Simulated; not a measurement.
# Pd2Hf4, a composed functional: a self-consistent calculation at fixed positions

Program: an electronic-structure code (development build), plane waves with its own PAW datasets. The cell is a crystal's, with a point defect. It was generated, and needn't be a real material.

## Input

Lengths are in Å, energies in eV and positions fractional. Keys for the starting density, mixing and convergence are left out.

```yaml
crystal:
  lattice:
    - [0.017069, 6.463091, 0.235713]
    - [3.151056, 0.008535, 0.038155]
    - [1.514887, 1.419547, -5.79314]
  atoms:
    - { symbol: Pd, position: [0.994589, 0.940357, 0.047168] }
    - { symbol: Hf, position: [0.500225, 0.881324, 0.955136] }
    - { symbol: Hf, position: [0.128414, 0.407652, 0.323258] }
    - { symbol: Pd, position: [0.684485, 0.364694, 0.333695] }
    - { symbol: Hf, position: [0.287506, 0.724592, 0.642441] }
    - { symbol: Hf, position: [0.851003, 0.677668, 0.653172] }
kpoints:
  mp_grid: { grid: [2, 4, 2], shift: [0, 0, 0] }
magnetization:
  spin_polarized: false
scf:
  occupations: { method: gaussian, width: 0.0355 }
hamiltonian:
  pseudopotentials: { kind: paw }
  xc:
    exchange: pbe
    correlation: pbe
    exx: [{ coeff: 0.359, omega: 0.686 }, { coeff: 0.037 }]
basis:
  ecutwfc: 420
```

## Result

The hybrid ran on the mesh above. Its free energy and density were then corrected to a 3×6×3 mesh, by adding the change that a PBE run showed between the two meshes.

- Free energy: -76837.7754 eV per cell, -12806.2959 eV per atom (its zero depends on the PAW datasets)
- Valence electrons: 140
- k-points at the start of the run: 12
- Spin: not polarised

Electrons near each atom are the smooth valence density's integral over a sphere (radii in Å: Pd 1.40, Hf 1.40). The spheres may overlap, only waves up to 11 Å⁻¹ are summed, and the values aren't ionic charges.

| Atom | Electrons |
|---|---|
| Pd 1 | 17.49 |
| Hf 2 | 23.98 |
| Hf 3 | 24.37 |
| Pd 4 | 17.31 |
| Hf 5 | 24.14 |
| Hf 6 | 24.13 |

Long-wave Fourier components of the smooth valence density, as its integral over the cell times exp(-iG·r), in electrons:

| h k l | d, Å | Re | Im |
|---|---|---|---|
| 1 0 0 | 6.335 | 10.9 | -5.35 |
| 0 0 1 | 5.859 | -8.49 | 4.14 |
| 1 0 1 | 4.811 | -14.2 | -8.34 |
| 1 0 -1 | 3.926 | -13.5 | 14.8 |
| 2 0 0 | 3.168 | -0.30 | -0.93 |
| 0 1 0 | 3.060 | -9.14 | 30.8 |
| 2 0 1 | 3.055 | 2.29 | -9.03 |
| 0 1 1 | 3.025 | -5.20 | 16.2 |
| 0 0 2 | 2.929 | -1.68 | -6.42 |
| 1 0 2 | 2.889 | -14.6 | -14.3 |
| 1 -1 0 | 2.803 | -17.1 | 5.48 |
| 1 1 1 | 2.798 | 2.25 | -8.84 |
| 1 1 0 | 2.711 | -7.31 | -4.55 |
| 1 -1 -1 | 2.667 | -1.69 | 14.0 |

This state isn't known to be the ground state.
